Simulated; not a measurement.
# O2H2Cd5Hg, r2SCAN: a self-consistent calculation at fixed positions

Program: an electronic-structure code (development build), plane waves with its own PAW datasets. The cell is a crystal's, with a point defect. It was generated, and needn't be a real material.

## Input

Lengths are in Å, energies in eV and positions fractional. Keys for the starting density, mixing and convergence are left out.

```yaml
crystal:
  lattice:
    - [-0.017357, 3.447479, 0.00625]
    - [7.590786, -1.761652, -0.027764]
    - [3.385141, -0.030606, -7.542209]
  atoms:
    - { symbol: O, position: [0.756353, 0.458494, 0.590572] }
    - { symbol: O, position: [0.312375, 0.515001, 0.41095] }
    - { symbol: H, position: [0.184517, 0.361436, 0.678513] }
    - { symbol: H, position: [0.843363, 0.617266, 0.305188] }
    - { symbol: Cd, position: [0.300765, 0.646277, 0.772764] }
    - { symbol: Cd, position: [0.69262, 0.328388, 0.249997] }
    - { symbol: Cd, position: [0.590803, 0.224779, 0.924343] }
    - { symbol: Cd, position: [0.392583, 0.74493, 0.078537] }
    - { symbol: Cd, position: [0.065634, 0.076141, 0.661189] }
    - { symbol: Hg, position: [0.908472, 0.914435, 0.337431] }
kpoints:
  mp_grid: { grid: [5, 3, 3], shift: [0.5, 0.0, 0.0] }
magnetization:
  spin_polarized: false
scf:
  occupations: { method: cold, width: 0.1654 }
  lower_state_search: "off"
hamiltonian:
  pseudopotentials: { kind: paw }
  xc: r2scan
basis:
  ecutwfc: 500
```

## Result

- Free energy: -56327.2534 eV per cell, -5632.7253 eV per atom (its zero depends on the PAW datasets)
- Energy extrapolated to zero smearing: -56327.2513 eV per cell
- Valence electrons: 134
- k-points at the start of the run: 23
- Spin: not polarised

Electrons near each atom are the smooth valence density's integral over a sphere (radii in Å: O 0.95, H 0.66, Cd 1.40, Hg 1.40). The spheres may overlap, only waves up to 11 Å⁻¹ are summed, and the values aren't ionic charges.

| Atom | Electrons |
|---|---|
| O 1 | 5.32 |
| O 2 | 5.32 |
| H 3 | 0.45 |
| H 4 | 0.45 |
| Cd 5 | 18.53 |
| Cd 6 | 18.52 |
| Cd 7 | 18.56 |
| Cd 8 | 18.57 |
| Cd 9 | 18.57 |
| Hg 10 | 18.49 |

Long-wave Fourier components of the smooth valence density, as its integral over the cell times exp(-iG·r), in electrons:

| h k l | d, Å | Re | Im |
|---|---|---|---|
| 0 0 1 | 7.531 | 5.57 | -0.44 |
| 0 1 0 | 6.907 | 1.93 | -1.51 |
| 0 1 1 | 6.632 | -2.50 | 2.52 |
| 0 1 -1 | 4.286 | -8.20 | 2.23 |
| 0 1 2 | 4.090 | 8.31 | -0.43 |
| 0 2 1 | 3.786 | 4.43 | -2.61 |
| 0 0 2 | 3.766 | -22.7 | 3.20 |
| 0 2 0 | 3.454 | -16.6 | -5.68 |
| 1 -1 0 | 3.351 | -7.47 | 3.19 |
| 1 0 0 | 3.339 | -9.27 | 0.52 |
| 0 2 2 | 3.316 | -17.5 | -2.68 |
| 1 -1 -1 | 3.186 | -22.6 | 1.00 |
| 1 0 1 | 3.167 | -6.45 | -1.08 |
| 1 -1 1 | 2.950 | -37.7 | 1.88 |

This state isn't known to be the ground state.
